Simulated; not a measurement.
# Zn6Nd2Ge3, a composed functional: a self-consistent calculation at fixed positions

Program: an electronic-structure code (development build), plane waves with its own PAW datasets. The cell is strained, with displaced atoms. It was generated, and needn't be a real material.

## Input

Lengths are in Å, energies in eV and positions fractional. Keys for the starting density, mixing and convergence are left out.

```yaml
crystal:
  lattice:
    - [7.570385, 0.030494, 0.045349]
    - [-3.758784, 6.620396, -0.093513]
    - [0.024235, -0.043713, 4.049645]
  atoms:
    - { symbol: Zn, position: [0.241537, 0.982991, 0.948275] }
    - { symbol: Zn, position: [0.808457, 0.807156, 0.030154] }
    - { symbol: Zn, position: [0.990752, 0.168373, 0.010746] }
    - { symbol: Nd, position: [0.34207, 0.669955, 0.070286] }
    - { symbol: Nd, position: [0.653839, 0.294815, 0.027188] }
    - { symbol: Ge, position: [0.307027, 0.974321, 0.450814] }
    - { symbol: Ge, position: [0.570664, 0.596135, 0.524248] }
    - { symbol: Ge, position: [0.999106, 0.393131, 0.514368] }
    - { symbol: Zn, position: [0.712854, 0.05356, 0.504219] }
    - { symbol: Zn, position: [0.299308, 0.297949, 0.452909] }
    - { symbol: Zn, position: [0.022354, 0.701411, 0.547286] }
kpoints:
  mp_grid: { grid: [3, 3, 5], shift: [0.0, 0.0, 0.5] }
magnetization:
  spin_polarized: false
scf:
  occupations: { method: fermi_dirac, width: 0.0315 }
hamiltonian:
  pseudopotentials: { kind: paw }
  xc: { exchange: r2scan, correlation: pbe }
basis:
  ecutwfc: 500
```

## Result

- Free energy: -47540.7532 eV per cell, -4321.8867 eV per atom (its zero depends on the PAW datasets)
- Energy extrapolated to zero smearing: -47540.7039 eV per cell
- Valence electrons: 142
- k-points at the start of the run: 23
- Spin: not polarised

Electrons near each atom are the smooth valence density's integral over a sphere (radii in Å: Zn 1.40, Nd 1.40, Ge 1.40). The spheres may overlap, only waves up to 11 Å⁻¹ are summed, and the values aren't ionic charges.

| Atom | Electrons |
|---|---|
| Zn 1 | 12.06 |
| Zn 2 | 11.21 |
| Zn 3 | 11.37 |
| Nd 4 | 11.61 |
| Nd 5 | 11.58 |
| Ge 6 | 13.86 |
| Ge 7 | 13.23 |
| Ge 8 | 13.29 |
| Zn 9 | 11.31 |
| Zn 10 | 11.49 |
| Zn 11 | 11.62 |

Long-wave Fourier components of the smooth valence density, as its integral over the cell times exp(-iG·r), in electrons:

| h k l | d, Å | Re | Im |
|---|---|---|---|
| 0 1 0 | 6.634 | 7.20 | -1.36 |
| 1 0 0 | 6.598 | 4.26 | -7.96 |
| 1 -1 0 | 6.552 | -1.02 | -1.80 |
| 0 0 1 | 4.049 | -16.1 | -5.18 |
| 1 1 0 | 3.833 | 2.51 | -12.0 |
| 1 -2 0 | 3.805 | -16.9 | -19.4 |
| 2 -1 0 | 3.785 | -26.6 | 10.6 |
| 0 1 -1 | 3.490 | 16.7 | 3.25 |
| 1 -1 1 | 3.477 | 11.3 | -0.63 |
| 1 0 -1 | 3.451 | 6.53 | 0.69 |
| 1 0 1 | 3.451 | 0.05 | 11.7 |
| 0 1 1 | 3.423 | 11.8 | 1.11 |
| 1 -1 -1 | 3.412 | 3.49 | 1.84 |
| 0 2 0 | 3.317 | -4.71 | -4.14 |

This state isn't known to be the ground state.
